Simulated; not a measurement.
# Ba2B2O6Mg, PBE: a self-consistent calculation at fixed positions

Program: an electronic-structure code (development build), plane waves with its own PAW datasets. The cell matches entry 1510685 of the Crystallography Open Database, at 1.004 times its volume per atom.

## Input

Lengths are in Å, energies in eV and positions fractional. Keys for the starting density, mixing and convergence are left out.

```yaml
crystal:
  lattice:
    - [2.674865, 4.632998, 0.0]
    - [-2.674865, 4.632998, 0.0]
    - [0.0, -3.088665, 5.513605]
  atoms:
    - { symbol: Ba, position: [0.22414, 0.22414, 0.67242] }
    - { symbol: Ba, position: [0.77586, 0.77586, 0.32758] }
    - { symbol: B, position: [0.4099, 0.4099, 0.2297] }
    - { symbol: B, position: [0.5901, 0.5901, 0.7703] }
    - { symbol: O, position: [0.2606, 0.7083, 0.2295] }
    - { symbol: O, position: [0.2606, 0.2606, 0.2295] }
    - { symbol: O, position: [0.7083, 0.2606, 0.2295] }
    - { symbol: O, position: [0.7394, 0.2917, 0.7705] }
    - { symbol: O, position: [0.2917, 0.7394, 0.7705] }
    - { symbol: O, position: [0.7394, 0.7394, 0.7705] }
    - { symbol: Mg, position: [0.0, 0.0, 0.0] }
kpoints:
  mp_grid: { grid: [4, 4, 3], shift: [0.5, 0.5, 0.0] }
magnetization:
  spin_polarized: false
scf:
  occupations: { method: fermi_dirac }
  lower_state_search: "off"
hamiltonian:
  pseudopotentials: { kind: paw }
  xc: pbe
basis:
  ecutwfc: 420
```

## Result

- Free energy: -17554.8475 eV per cell, -1595.8952 eV per atom (its zero depends on the PAW datasets)
- Energy extrapolated to zero smearing: -17554.8475 eV per cell
- Valence electrons: 72
- k-points at the start of the run: 16
- Spin: not polarised

Electrons near each atom are the smooth valence density's integral over a sphere (radii in Å: Ba 1.40, B 1.15, O 0.95, Mg 1.40). The spheres may overlap, only waves up to 11 Å⁻¹ are summed, and the values aren't ionic charges.

| Atom | Electrons |
|---|---|
| Ba 1 | 7.42 |
| Ba 2 | 7.42 |
| B 3 | 5.33 |
| B 4 | 5.33 |
| O 5 | 5.88 |
| O 6 | 5.88 |
| O 7 | 5.88 |
| O 8 | 5.88 |
| O 9 | 5.88 |
| O 10 | 5.88 |
| Mg 11 | 9.42 |

Long-wave Fourier components of the smooth valence density, as the integral over the cell of the density times exp(-iG·r), in electrons:

| h k l | d, Å | Re | Im |
|---|---|---|---|
| 0 0 1 | 5.514 | 7.06 | 0.00 |
| 1 0 0 | 4.461 | 2.71 | 0.00 |
| 0 1 0 | 4.461 | 2.71 | 0.00 |
| 1 1 -1 | 4.461 | 2.71 | 0.00 |
| 1 0 -1 | 4.042 | 9.51 | 0.00 |
| 0 1 -1 | 4.042 | 9.51 | 0.00 |
| 1 1 0 | 4.042 | 9.51 | 0.00 |
| 1 0 1 | 3.085 | 1.46 | 0.00 |
| 0 1 1 | 3.085 | 1.46 | 0.00 |
| 1 1 -2 | 3.085 | 1.46 | 0.00 |
| 0 0 2 | 2.757 | -23.5 | 0.00 |
| 0 1 -2 | 2.692 | 18.1 | 0.00 |
| 1 0 -2 | 2.692 | 18.1 | 0.00 |
| 1 1 1 | 2.692 | 18.1 | 0.00 |

This state isn't known to be the ground state.
